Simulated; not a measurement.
# SnB2O6MgSi, PBE: a self-consistent calculation at fixed positions

Program: an electronic-structure code (development build), plane waves with its own PAW datasets. The cell is a crystal's, with a point defect. It was generated, and needn't be a real material.

## Input

Lengths are in Å, energies in eV and positions fractional. Keys for the starting density, mixing and convergence are left out.

```yaml
crystal:
  lattice:
    - [2.299971, 4.316295, -0.070328]
    - [-2.477923, 4.419036, -0.02559]
    - [-2.465907, 1.448704, 5.318644]
  atoms:
    - { symbol: Sn, position: [0.533778, 0.981838, 0.510289] }
    - { symbol: B, position: [0.25288, 0.470518, 0.807933] }
    - { symbol: B, position: [0.723641, 0.518842, 0.195735] }
    - { symbol: O, position: [0.497972, 0.25713, 0.727766] }
    - { symbol: O, position: [0.235869, 0.787485, 0.743454] }
    - { symbol: O, position: [0.969066, 0.499985, 0.749561] }
    - { symbol: O, position: [0.467147, 0.78396, 0.256351] }
    - { symbol: O, position: [0.75541, 0.213479, 0.255839] }
    - { symbol: O, position: [0.009127, 0.517196, 0.251048] }
    - { symbol: Mg, position: [0.015425, 0.987251, 0.997019] }
    - { symbol: Si, position: [0.060573, 0.723574, 0.453996] }
kpoints:
  mp_grid: { grid: [5, 5, 4], shift: [0.0, 0.5, 0.0] }
magnetization:
  spin_polarized: false
scf:
  occupations: { method: fermi_dirac, width: 0.0396 }
  lower_state_search: "off"
hamiltonian:
  pseudopotentials: { kind: paw }
  xc: pbe
basis:
  ecutwfc: 420
```

## Result

- Free energy: -12296.8686 eV per cell, -1117.8971 eV per atom (its zero depends on the PAW datasets)
- Energy extrapolated to zero smearing: -12296.8650 eV per cell
- Valence electrons: 70
- k-points at the start of the run: 51
- Spin: not polarised

Electrons near each atom are the smooth valence density's integral over a sphere (radii in Å: Sn 1.40, B 1.15, O 0.95, Mg 1.40, Si 1.40). The spheres may overlap, only waves up to 11 Å⁻¹ are summed, and the values aren't ionic charges.

| Atom | Electrons |
|---|---|
| Sn 1 | 12.68 |
| B 2 | 5.54 |
| B 3 | 4.96 |
| O 4 | 5.91 |
| O 5 | 5.81 |
| O 6 | 6.02 |
| O 7 | 5.82 |
| O 8 | 5.99 |
| O 9 | 5.85 |
| Mg 10 | 9.14 |
| Si 11 | 4.73 |

Long-wave Fourier components of the smooth valence density, as its integral over the cell times exp(-iG·r), in electrons:

| h k l | d, Å | Re | Im |
|---|---|---|---|
| 0 0 1 | 5.311 | -5.23 | 0.02 |
| 1 1 0 | 4.233 | -1.82 | 2.94 |
| 0 1 1 | 4.126 | -1.35 | -2.34 |
| 1 0 0 | 3.959 | 0.11 | 0.14 |
| 1 1 1 | 3.791 | 7.34 | -3.78 |
| 0 1 0 | 3.751 | 6.92 | 3.78 |
| 1 0 -1 | 3.698 | 5.75 | -1.66 |
| 1 1 -1 | 2.975 | 22.3 | -1.92 |
| 0 1 2 | 2.920 | 21.3 | 1.03 |
| 1 0 1 | 2.824 | 22.7 | -2.36 |
| 0 0 2 | 2.655 | -11.6 | -1.09 |
| 1 0 -2 | 2.553 | -1.27 | -1.25 |
| 1 1 2 | 2.546 | -0.44 | 2.11 |
| 0 1 -1 | 2.545 | -1.92 | -0.05 |

This state isn't known to be the ground state.
